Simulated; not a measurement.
# CoCl2, r2SCAN0: a self-consistent calculation at fixed positions

Program: an electronic-structure code (development build), plane waves with its own PAW datasets. The cell is a known structure type with other elements put in, at an estimated volume. It was generated, and needn't be a real material.

## Input

Lengths are in Å, energies in eV and positions fractional. Keys for the starting density, mixing and convergence are left out.

```yaml
crystal:
  lattice:
    - [1.859646, 3.220999, 0.0]
    - [-1.859646, 3.220999, 0.0]
    - [0.0, 0.0, 5.993901]
  atoms:
    - { symbol: Co, position: [0.0, 0.0, 0.0], spin: 3.0 }
    - { symbol: Cl, position: [0.33333, 0.33334, 0.2492] }
    - { symbol: Cl, position: [0.66667, 0.66666, 0.7508] }
kpoints:
  mp_grid: { grid: [3, 3, 2], shift: [0, 0, 0] }
magnetization:
  spin_polarized: true
scf:
  occupations: { method: fermi_dirac, width: 0.0336 }
hamiltonian:
  pseudopotentials: { kind: paw }
  xc: r2scan0
basis:
  ecutwfc: 500
```

## Result

The hybrid ran on the mesh above. Its free energy and density were then corrected to a 6×6×3 mesh, by adding the change that an r2SCAN run showed between the two meshes.

- Free energy: -7299.6834 eV per cell, -2433.2278 eV per atom (its zero depends on the PAW datasets)
- Valence electrons: 31
- k-points at the start of the run: 6
- Spin: collinear
- Total spin moment of the cell: about 3.0 μB

Electrons near each atom are the smooth valence density's integral over a sphere (radii in Å: Co 1.39, Cl 1.28). The spheres may overlap, only waves up to 11 Å⁻¹ are summed, and the values aren't ionic charges. The spin moments are the program's own, from other spheres that don't overlap.

| Atom | Electrons | Spin moment, μB |
|---|---|---|
| Co 1 | 15.66 | 2.79 |
| Cl 2 | 6.20 | 0.08 |
| Cl 3 | 6.20 | 0.08 |

Long-wave Fourier components of the smooth valence density, as its integral over the cell times exp(-iG·r), in electrons:

| h k l | d, Å | Re | Im |
|---|---|---|---|
| 0 0 1 | 5.994 | 15.3 | 0.00 |
| 1 0 0 | 3.221 | 8.88 | 0.00 |
| 0 1 0 | 3.221 | 8.88 | 0.00 |
| 1 1 0 | 3.221 | 8.88 | 0.00 |
| 0 0 2 | 2.997 | 5.42 | 0.00 |
| 1 0 1 | 2.837 | 6.40 | 0.00 |
| 1 0 -1 | 2.837 | 17.5 | 0.00 |
| 0 1 1 | 2.837 | 6.40 | 0.00 |
| 0 1 -1 | 2.837 | 17.5 | 0.00 |
| 1 1 1 | 2.837 | 17.5 | 0.00 |
| 1 1 -1 | 2.837 | 6.40 | 0.00 |
| 1 0 2 | 2.194 | 12.1 | 0.00 |
| 1 0 -2 | 2.194 | 12.3 | 0.00 |
| 0 1 2 | 2.194 | 12.1 | 0.00 |

This state isn't known to be the ground state.
